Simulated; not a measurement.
# Cr2Tl4, r2SCANh: a self-consistent calculation at fixed positions

Program: an electronic-structure code (development build), plane waves with its own PAW datasets. The cell is a known structure type with other elements put in, at an estimated volume. It was generated, and needn't be a real material.

## Input

Lengths are in Å, energies in eV and positions fractional. Keys for the starting density, mixing and convergence are left out.

```yaml
crystal:
  lattice:
    - [0.0, 5.608594, 0.0]
    - [6.916937, -2.804297, 0.0]
    - [2.9949, 0.0, -6.393422]
  atoms:
    - { symbol: Cr, position: [0.818, 0.636, 0.631] }
    - { symbol: Cr, position: [0.182, 0.364, 0.369] }
    - { symbol: Tl, position: [0.145, 0.29, 0.895] }
    - { symbol: Tl, position: [0.855, 0.71, 0.105] }
    - { symbol: Tl, position: [0.524, 0.048, 0.743] }
    - { symbol: Tl, position: [0.476, 0.952, 0.257] }
kpoints:
  mp_grid: { grid: [2, 2, 2], shift: [0, 0, 0] }
magnetization:
  spin_polarized: false
scf:
  occupations: { method: gaussian, width: 0.0941 }
hamiltonian:
  pseudopotentials: { kind: paw }
  xc: r2scanh
basis:
  ecutwfc: 500
```

## Result

The hybrid ran on the mesh above. Its free energy and density were then corrected to a 4×3×3 mesh, by adding the change that an r2SCAN run showed between the two meshes.

- Free energy: -52579.8555 eV per cell, -8763.3092 eV per atom (its zero depends on the PAW datasets)
- Valence electrons: 80
- k-points at the start of the run: 6
- Spin: not polarised

Electrons near each atom are the smooth valence density's integral over a sphere (radii in Å: Cr 1.40, Tl 1.40). The spheres may overlap, only waves up to 11 Å⁻¹ are summed, and the values aren't ionic charges.

| Atom | Electrons |
|---|---|
| Cr 1 | 12.57 |
| Cr 2 | 12.57 |
| Tl 3 | 11.16 |
| Tl 4 | 11.16 |
| Tl 5 | 11.14 |
| Tl 6 | 11.14 |

Long-wave Fourier components of the smooth valence density, as its integral over the cell times exp(-iG·r), in electrons:

| h k l | d, Å | Re | Im |
|---|---|---|---|
| 0 0 1 | 6.393 | -0.58 | 0.00 |
| 0 1 0 | 6.264 | -0.96 | 0.00 |
| 0 1 1 | 5.896 | 11.5 | 0.00 |
| 1 0 0 | 5.119 | 2.25 | 0.00 |
| 1 -1 0 | 5.119 | 2.25 | 0.00 |
| 1 0 1 | 4.384 | -5.16 | 0.00 |
| 1 -1 -1 | 4.384 | -5.16 | 0.00 |
| 0 1 -1 | 3.749 | 1.90 | 0.00 |
| 1 0 -1 | 3.696 | 11.3 | 0.00 |
| 1 -1 1 | 3.696 | 11.3 | 0.00 |
| 0 1 2 | 3.514 | 14.6 | 0.00 |
| 1 1 1 | 3.496 | 3.41 | 0.00 |
| 1 -2 -1 | 3.496 | 3.42 | 0.00 |
| 0 2 1 | 3.449 | 9.18 | 0.00 |

This state isn't known to be the ground state.
